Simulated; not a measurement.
# Zn2P2LiLu3SiGa2Mn3, RPBE: a self-consistent calculation at fixed positions

Program: an electronic-structure code (development build), plane waves with its own PAW datasets. The cell is a stack of two films. It was generated, and needn't be a real material.

## Input

Lengths are in Å, energies in eV and positions fractional. Keys for the starting density, mixing and convergence are left out.

```yaml
crystal:
  lattice:
    - [6.702237, -0.000101, 0.000148]
    - [6.1e-05, -4.026404, -2.0e-05]
    - [0.000224, 5.1e-05, 10.156794]
  atoms:
    - { symbol: Zn, position: [0.648896, 0.85229, 0.258504] }
    - { symbol: Zn, position: [0.38007, 0.826846, 0.048724] }
    - { symbol: P, position: [0.275436, 0.838632, 0.251953] }
    - { symbol: P, position: [0.760279, 0.838246, 0.054009] }
    - { symbol: Li, position: [0.015143, 0.338843, 0.150164] }
    - { symbol: Lu, position: [0.411129, 0.655724, 0.505244] }
    - { symbol: Lu, position: [0.573836, 0.674773, 0.863916] }
    - { symbol: Lu, position: [0.920107, 0.663419, 0.583012] }
    - { symbol: Si, position: [0.135332, 0.673609, 0.862566] }
    - { symbol: Ga, position: [0.141384, 0.171795, 0.444102] }
    - { symbol: Ga, position: [0.632206, 0.168621, 0.647951] }
    - { symbol: Mn, position: [0.259548, 0.173162, 0.705387] }
    - { symbol: Mn, position: [0.890518, 0.17041, 0.863913] }
    - { symbol: Mn, position: [0.761926, 0.180506, 0.389528] }
kpoints:
  mp_grid: { grid: [3, 5, 2], shift: [0.0, 0.5, 0.0] }
magnetization:
  spin_polarized: false
scf:
  occupations: { method: fermi_dirac }
  lower_state_search: "off"
hamiltonian:
  pseudopotentials: { kind: paw }
  xc: rpbe
basis:
  ecutwfc: 420
```

## Result

- Free energy: -72528.7081 eV per cell, -5180.6220 eV per atom (its zero depends on the PAW datasets)
- Energy extrapolated to zero smearing: -72528.4366 eV per cell
- Valence electrons: 187
- k-points at the start of the run: 16
- Spin: not polarised

Electrons near each atom are the smooth valence density's integral over a sphere (radii in Å: Zn 1.40, P 1.39, Li 1.40, Lu 1.40, Si 1.40, Ga 1.40, Mn 1.40). The spheres may overlap, only waves up to 11 Å⁻¹ are summed, and the values aren't ionic charges.

| Atom | Electrons |
|---|---|
| Zn 1 | 11.85 |
| Zn 2 | 11.61 |
| P 3 | 4.57 |
| P 4 | 4.72 |
| Li 5 | 2.48 |
| Lu 6 | 22.93 |
| Lu 7 | 23.16 |
| Lu 8 | 22.85 |
| Si 9 | 3.19 |
| Ga 10 | 12.17 |
| Ga 11 | 12.23 |
| Mn 12 | 14.28 |
| Mn 13 | 14.30 |
| Mn 14 | 14.58 |

Long-wave Fourier components of the smooth valence density, as its integral over the cell times exp(-iG·r), in electrons:

| h k l | d, Å | Re | Im |
|---|---|---|---|
| 0 0 1 | 10.157 | -35.2 | 31.5 |
| 1 0 0 | 6.702 | -19.7 | 16.2 |
| 1 0 1 | 5.594 | -13.1 | 6.26 |
| 1 0 -1 | 5.594 | -9.14 | 5.55 |
| 0 0 2 | 5.078 | 20.3 | 9.88 |
| 1 0 2 | 4.048 | -15.4 | -18.9 |
| 1 0 -2 | 4.048 | 16.6 | -4.26 |
| 0 1 0 | 4.026 | 7.55 | 21.6 |
| 0 1 -1 | 3.743 | 4.74 | 20.4 |
| 0 1 1 | 3.743 | 12.2 | -3.12 |
| 1 1 0 | 3.451 | 3.61 | -30.3 |
| 1 -1 0 | 3.451 | 4.23 | 34.8 |
| 0 0 3 | 3.386 | -19.9 | 16.2 |
| 2 0 0 | 3.351 | 1.30 | 11.6 |

This state isn't known to be the ground state.
